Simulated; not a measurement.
# Sc4Cl4O4, PBE: a self-consistent calculation at fixed positions

Program: an electronic-structure code (development build), plane waves with its own PAW datasets. The cell is a known structure type with other elements put in, then strained and with its atoms displaced. It was generated, and needn't be a real material.

## Input

Lengths are in Å, energies in eV and positions fractional. Keys for the starting density, mixing and convergence are left out.

```yaml
crystal:
  lattice:
    - [5.759164, -0.011657, -0.014311]
    - [-0.011612, 5.869945, -0.03588]
    - [-0.999895, -0.034066, 5.902144]
  atoms:
    - { symbol: Sc, position: [0.31542, 0.005996, 0.201865] }
    - { symbol: Sc, position: [0.690977, 0.533462, 0.264082] }
    - { symbol: Sc, position: [0.687748, 0.969895, 0.782799] }
    - { symbol: Sc, position: [0.320605, 0.486649, 0.710299] }
    - { symbol: Cl, position: [0.43752, 0.758449, 0.494161] }
    - { symbol: Cl, position: [0.546782, 0.243426, 0.035874] }
    - { symbol: Cl, position: [0.521589, 0.262306, 0.50517] }
    - { symbol: Cl, position: [0.45268, 0.748874, 0.986469] }
    - { symbol: O, position: [0.071383, 0.320991, 0.363043] }
    - { symbol: O, position: [0.93184, 0.813449, 0.137804] }
    - { symbol: O, position: [0.942235, 0.675876, 0.676466] }
    - { symbol: O, position: [0.039827, 0.162497, 0.831581] }
kpoints:
  mp_grid: { grid: [3, 3, 3], shift: [0.0, 0.5, 0.0] }
magnetization:
  spin_polarized: false
scf:
  occupations: { method: fermi_dirac }
  lower_state_search: "off"
hamiltonian:
  pseudopotentials: { kind: paw }
  xc: pbe
basis:
  ecutwfc: 420
```

## Result

- Free energy: -15135.9763 eV per cell, -1261.3314 eV per atom (its zero depends on the PAW datasets)
- Energy extrapolated to zero smearing: -15135.9211 eV per cell
- Valence electrons: 96
- k-points at the start of the run: 14
- Spin: not polarised

Electrons near each atom are the smooth valence density's integral over a sphere (radii in Å: Sc 1.40, Cl 1.28, O 0.95). The spheres may overlap, only waves up to 11 Å⁻¹ are summed, and the values aren't ionic charges.

| Atom | Electrons |
|---|---|
| Sc 1 | 9.94 |
| Sc 2 | 9.76 |
| Sc 3 | 9.73 |
| Sc 4 | 9.93 |
| Cl 5 | 6.56 |
| Cl 6 | 6.55 |
| Cl 7 | 6.51 |
| Cl 8 | 6.64 |
| O 9 | 5.41 |
| O 10 | 5.44 |
| O 11 | 5.40 |
| O 12 | 5.40 |

Long-wave Fourier components of the smooth valence density, as its integral over the cell times exp(-iG·r), in electrons:

| h k l | d, Å | Re | Im |
|---|---|---|---|
| 0 0 1 | 5.899 | 1.55 | 0.57 |
| 0 1 0 | 5.870 | 0.29 | 2.81 |
| 1 0 0 | 5.676 | -14.4 | -0.60 |
| 1 0 -1 | 4.488 | 0.07 | 1.18 |
| 0 1 -1 | 4.187 | 12.9 | 1.83 |
| 0 1 1 | 4.136 | 11.2 | 2.80 |
| 1 -1 0 | 4.093 | 5.68 | 0.36 |
| 1 1 0 | 4.068 | -5.05 | -0.19 |
| 1 0 1 | 3.782 | -0.12 | 4.72 |
| 1 1 -1 | 3.573 | 24.2 | -1.89 |
| 1 -1 -1 | 3.557 | 24.9 | -3.28 |
| 1 -1 1 | 3.197 | -20.2 | -1.64 |
| 1 1 1 | 3.162 | -18.0 | 0.85 |
| 0 0 2 | 2.950 | -15.4 | -3.67 |

This state isn't known to be the ground state.
